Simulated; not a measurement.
# Ti4O6Ag4, PBE +U: a self-consistent calculation at fixed positions

Program: an electronic-structure code (development build), plane waves with its own PAW datasets. The cell is a known structure type with other elements put in, at an estimated volume. It was generated, and needn't be a real material.

## Input

Lengths are in Å, energies in eV and positions fractional. Keys for the starting density, mixing and convergence are left out.

```yaml
crystal:
  lattice:
    - [0.0, 5.97919921, 0.0]
    - [5.97919921, 0.0, 0.0]
    - [2.9895996, 2.9895996, -5.42828477]
  atoms:
    - { symbol: Ti, position: [0.5, 0.5, 0.0], spin: 1.0 }
    - { symbol: Ti, position: [0.5, 0.0, 0.5], spin: 1.0 }
    - { symbol: Ti, position: [0.0, 0.5, 0.0], spin: -1.0 }
    - { symbol: Ti, position: [0.5, 0.5, 0.5], spin: -1.0 }
    - { symbol: O, position: [0.394, 0.144, 0.712] }
    - { symbol: O, position: [0.144, 0.394, 0.212] }
    - { symbol: O, position: [0.606, 0.856, 0.288] }
    - { symbol: O, position: [0.856, 0.606, 0.788] }
    - { symbol: Ag, position: [0.0, 0.0, 0.0] }
    - { symbol: Ag, position: [0.0, 0.5, 0.5] }
    - { symbol: Ag, position: [0.5, 0.0, 0.0] }
    - { symbol: Ag, position: [0.0, 0.0, 0.5] }
    - { symbol: O, position: [0.625, 0.375, 0.25] }
    - { symbol: O, position: [0.375, 0.625, 0.75] }
kpoints:
  mp_grid: { grid: [4, 4, 4], shift: [0.0, 0.0, 0.0] }
magnetization:
  spin_polarized: true
scf:
  occupations: { method: fermi_dirac, width: 0.0735 }
hamiltonian:
  pseudopotentials: { kind: paw }
  xc: pbe
  hubbard:
    projectors: all-electron-ortho-atomic
    sites: [{ species: Ti, l: d, u_eff: 1.86 }]
basis:
  ecutwfc: 420
```

## Result

- Free energy: -43763.1541 eV per cell, -3125.9396 eV per atom (its zero depends on the PAW datasets)
- Energy extrapolated to zero smearing: -43763.1382 eV per cell
- Valence electrons: 160
- k-points at the start of the run: 24
- Spin: collinear
- Total spin moment of the cell: about 0.0 μB

Electrons near each atom are the smooth valence density's integral over a sphere (radii in Å: Ti 1.40, O 0.95, Ag 1.40). The spheres may overlap, only waves up to 11 Å⁻¹ are summed, and the values aren't ionic charges. The spin moments are the program's own, from other spheres that don't overlap.

| Atom | Electrons | Spin moment, μB |
|---|---|---|
| Ti 1 | 11.65 | 0.00 |
| Ti 2 | 11.65 | 0.00 |
| Ti 3 | 11.65 | 0.00 |
| Ti 4 | 11.65 | 0.00 |
| O 5 | 5.80 | 0.00 |
| O 6 | 5.80 | 0.00 |
| O 7 | 5.80 | 0.00 |
| O 8 | 5.80 | 0.00 |
| Ag 9 | 18.09 | 0.01 |
| Ag 10 | 18.09 | 0.01 |
| Ag 11 | 18.09 | -0.01 |
| Ag 12 | 18.09 | -0.01 |
| O 13 | 5.82 | 0.00 |
| O 14 | 5.82 | 0.00 |

Long-wave Fourier components of the smooth valence density, as its integral over the cell times exp(-iG·r), in electrons:

| h k l | d, Å | Re | Im |
|---|---|---|---|
| 0 1 0 | 5.237 | 3.66 | 0.00 |
| 0 1 1 | 5.237 | 3.66 | 0.00 |
| 1 0 0 | 5.237 | 3.66 | 0.00 |
| 1 0 1 | 5.237 | -3.66 | 0.00 |
| 1 1 0 | 3.336 | -8.85 | 0.00 |
| 1 1 2 | 3.336 | 8.85 | 0.00 |
| 1 -1 1 | 3.336 | 8.86 | 0.00 |
| 1 -1 -1 | 3.336 | -8.86 | 0.00 |
| 0 1 2 | 3.096 | 12.7 | 0.00 |
| 0 1 -1 | 3.096 | 12.7 | 0.00 |
| 1 0 2 | 3.096 | 12.7 | 0.00 |
| 1 0 -1 | 3.096 | -12.7 | 0.00 |
| 0 2 1 | 2.990 | 26.4 | 0.00 |
| 2 0 1 | 2.990 | -26.4 | 0.00 |

This state isn't known to be the ground state.
